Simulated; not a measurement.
# CeAu2In, PBEsol: a self-consistent calculation at fixed positions

Program: an electronic-structure code (development build), plane waves with its own PAW datasets. The cell matches entry 1510379 of the Crystallography Open Database, at 1.027 times its volume per atom.

## Input

Lengths are in Å, energies in eV and positions fractional. Keys for the starting density, mixing and convergence are left out.

```yaml
crystal:
  lattice:
    - [0.0, 3.577134, 3.577134]
    - [3.577134, 0.0, 3.577134]
    - [3.577134, 3.577134, 0.0]
  atoms:
    - { symbol: Ce, position: [0.0, 0.0, 0.0] }
    - { symbol: Au, position: [0.25, 0.25, 0.25] }
    - { symbol: Au, position: [0.75, 0.75, 0.75] }
    - { symbol: In, position: [0.5, 0.5, 0.5] }
kpoints:
  mp_grid: { grid: [4, 4, 4], shift: [0.0, 0.0, 0.0] }
magnetization:
  spin_polarized: false
scf:
  occupations: { method: fermi_dirac }
  lower_state_search: "off"
hamiltonian:
  pseudopotentials: { kind: paw }
  xc: pbesol
basis:
  ecutwfc: 420
```

## Result

- Free energy: -38026.7887 eV per cell, -9506.6972 eV per atom (its zero depends on the PAW datasets)
- Energy extrapolated to zero smearing: -38026.6799 eV per cell
- Valence electrons: 63
- k-points at the start of the run: 8
- Spin: not polarised

Electrons near each atom are the smooth valence density's integral over a sphere (radii in Å: Ce 1.40, Au 1.40, In 1.40). The spheres may overlap, only waves up to 11 Å⁻¹ are summed, and the values aren't ionic charges.

| Atom | Electrons |
|---|---|
| Ce 1 | 9.31 |
| Au 2 | 17.83 |
| Au 3 | 17.83 |
| In 4 | 11.41 |

Long-wave Fourier components of the smooth valence density, as its integral over the cell times exp(-iG·r), in electrons:

| h k l | d, Å | Re | Im |
|---|---|---|---|
| 0 1 0 | 4.130 | -2.54 | 0.00 |
| 1 0 0 | 4.130 | -2.54 | 0.00 |
| 1 1 1 | 4.130 | -2.54 | 0.00 |
| 0 0 1 | 4.130 | -2.54 | 0.00 |
| 1 1 0 | 3.577 | -12.3 | 0.00 |
| 0 1 1 | 3.577 | -12.3 | 0.00 |
| 1 0 1 | 3.577 | -12.3 | 0.00 |
| 1 2 1 | 2.529 | 29.2 | 0.00 |
| 1 -1 0 | 2.529 | 29.2 | 0.00 |
| 2 1 1 | 2.529 | 29.2 | 0.00 |
| 0 1 -1 | 2.529 | 29.2 | 0.00 |
| 1 0 -1 | 2.529 | 29.2 | 0.00 |
| 1 1 2 | 2.529 | 29.2 | 0.00 |
| 0 2 1 | 2.157 | -3.21 | 0.00 |

This state isn't known to be the ground state.
